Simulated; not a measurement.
# SBi2Sb2, a composed functional: a self-consistent calculation at fixed positions

Program: an electronic-structure code (development build), plane waves with its own PAW datasets. The cell is a crystal's, with a point defect. It was generated, and needn't be a real material.

## Input

Lengths are in Å, energies in eV and positions fractional. Keys for the starting density, mixing and convergence are left out.

```yaml
crystal:
  lattice:
    - [0.919065, -4.139406, -0.026438]
    - [0.891001, -2.004066, -3.586805]
    - [9.281393, 4.078743, 0.068333]
  atoms:
    - { symbol: S, position: [0.923366, 0.106027, 0.981323] }
    - { symbol: Bi, position: [0.827812, 0.693685, 0.166478] }
    - { symbol: Sb, position: [0.281377, 0.296282, 0.787457] }
    - { symbol: Bi, position: [0.614329, 0.206383, 0.366752] }
    - { symbol: Sb, position: [0.485459, 0.762141, 0.667129] }
kpoints:
  mp_grid: { grid: [5, 5, 2], shift: [0.5, 0.5, 0.0] }
magnetization:
  spin_polarized: false
scf:
  occupations: { method: cold, width: 0.0161 }
  lower_state_search: "off"
hamiltonian:
  pseudopotentials: { kind: paw }
  xc: { exchange: pbe, correlation: pbe }
basis:
  ecutwfc: 420
```

## Result

- Free energy: -38661.9274 eV per cell, -7732.3855 eV per atom (its zero depends on the PAW datasets)
- Energy extrapolated to zero smearing: -38661.9274 eV per cell
- Valence electrons: 66
- k-points at the start of the run: 26
- Spin: not polarised

Electrons near each atom are the smooth valence density's integral over a sphere (radii in Å: S 1.32, Bi 1.40, Sb 1.40). The spheres may overlap, only waves up to 11 Å⁻¹ are summed, and the values aren't ionic charges.

| Atom | Electrons |
|---|---|
| S 1 | 5.17 |
| Bi 2 | 12.75 |
| Sb 3 | 13.25 |
| Bi 4 | 12.80 |
| Sb 5 | 13.31 |

Long-wave Fourier components of the smooth valence density, as its integral over the cell times exp(-iG·r), in electrons:

| h k l | d, Å | Re | Im |
|---|---|---|---|
| 0 0 1 | 9.879 | -0.56 | 4.12 |
| 0 0 2 | 4.939 | -19.1 | -2.33 |
| 1 1 0 | 3.652 | -10.7 | 3.70 |
| 1 0 -1 | 3.597 | -7.46 | 8.58 |
| 0 1 0 | 3.576 | -0.23 | -1.87 |
| 1 1 -1 | 3.561 | -17.6 | 3.66 |
| 1 0 0 | 3.538 | -11.6 | 4.99 |
| 0 1 1 | 3.494 | -0.04 | 0.07 |
| 1 1 1 | 3.305 | 5.04 | -2.46 |
| 0 0 3 | 3.293 | 4.59 | -11.3 |
| 0 1 -1 | 3.245 | -3.30 | 1.80 |
| 1 0 -2 | 3.242 | 3.54 | 7.59 |
| 1 0 1 | 3.116 | 32.2 | -8.45 |
| 1 1 -2 | 3.112 | 29.6 | -8.42 |

This state isn't known to be the ground state.
